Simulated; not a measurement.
# Zn2Al4O8, a composed functional: a self-consistent calculation at fixed positions

Program: an electronic-structure code (development build), plane waves with its own PAW datasets. The cell matches entry 9006270 of the Crystallography Open Database, at 1.024 times its volume per atom.

## Input

Lengths are in Å, energies in eV and positions fractional. Keys for the starting density, mixing and convergence are left out.

```yaml
crystal:
  lattice:
    - [0.0, 4.07601169, 4.07601169]
    - [4.07601169, 0.0, 4.07601169]
    - [4.07601169, 4.07601169, 0.0]
  atoms:
    - { symbol: Zn, position: [0.125, 0.125, 0.125] }
    - { symbol: Zn, position: [0.875, 0.875, 0.875] }
    - { symbol: Al, position: [0.5, 0.5, 0.5] }
    - { symbol: Al, position: [0.0, 0.5, 0.5] }
    - { symbol: Al, position: [0.5, 0.5, 0.0] }
    - { symbol: Al, position: [0.5, 0.0, 0.5] }
    - { symbol: O, position: [0.2638, 0.2638, 0.2638] }
    - { symbol: O, position: [0.2914, 0.7362, 0.7362] }
    - { symbol: O, position: [0.2638, 0.2638, 0.7086] }
    - { symbol: O, position: [0.7362, 0.2914, 0.7362] }
    - { symbol: O, position: [0.7086, 0.2638, 0.2638] }
    - { symbol: O, position: [0.7362, 0.7362, 0.7362] }
    - { symbol: O, position: [0.2638, 0.7086, 0.2638] }
    - { symbol: O, position: [0.7362, 0.7362, 0.2914] }
kpoints:
  mp_grid: { grid: [4, 4, 4], shift: [0.0, 0.0, 0.0] }
magnetization:
  spin_polarized: false
scf:
  occupations: { method: gaussian, width: 0.0175 }
  lower_state_search: "off"
hamiltonian:
  pseudopotentials: { kind: paw }
  xc: { exchange: r2scan, correlation: pbe }
basis:
  ecutwfc: 500
```

## Result

- Free energy: -13381.0904 eV per cell, -955.7922 eV per atom (its zero depends on the PAW datasets)
- Energy extrapolated to zero smearing: -13381.0904 eV per cell
- Valence electrons: 84
- k-points at the start of the run: 8
- Spin: not polarised

Electrons near each atom are the smooth valence density's integral over a sphere (radii in Å: Zn 1.40, Al 1.40, O 0.95). The spheres may overlap, only waves up to 11 Å⁻¹ are summed, and the values aren't ionic charges.

| Atom | Electrons |
|---|---|
| Zn 1 | 11.86 |
| Zn 2 | 11.86 |
| Al 3 | 3.64 |
| Al 4 | 3.64 |
| Al 5 | 3.64 |
| Al 6 | 3.64 |
| O 7 | 5.90 |
| O 8 | 5.90 |
| O 9 | 5.90 |
| O 10 | 5.90 |
| O 11 | 5.90 |
| O 12 | 5.90 |
| O 13 | 5.90 |
| O 14 | 5.90 |

Long-wave Fourier components of the smooth valence density, as its integral over the cell times exp(-iG·r), in electrons:

| h k l | d, Å | Re | Im |
|---|---|---|---|
| 0 0 1 | 4.707 | 5.78 | 0.00 |
| 0 1 0 | 4.707 | 5.78 | 0.00 |
| 1 0 0 | 4.707 | 5.78 | 0.00 |
| 1 1 1 | 4.707 | -5.78 | 0.00 |
| 0 1 -1 | 2.882 | 17.6 | 0.00 |
| 1 0 -1 | 2.882 | 17.6 | 0.00 |
| 1 1 2 | 2.882 | -17.6 | 0.00 |
| 1 2 1 | 2.882 | -17.6 | 0.00 |
| 1 -1 0 | 2.882 | 17.6 | 0.00 |
| 2 1 1 | 2.882 | -17.6 | 0.00 |
| 0 1 2 | 2.458 | -9.44 | 0.00 |
| 0 2 1 | 2.458 | -9.44 | 0.00 |
| 1 0 2 | 2.458 | -9.44 | 0.00 |
| 1 1 -1 | 2.458 | 9.44 | 0.00 |

This state isn't known to be the ground state.
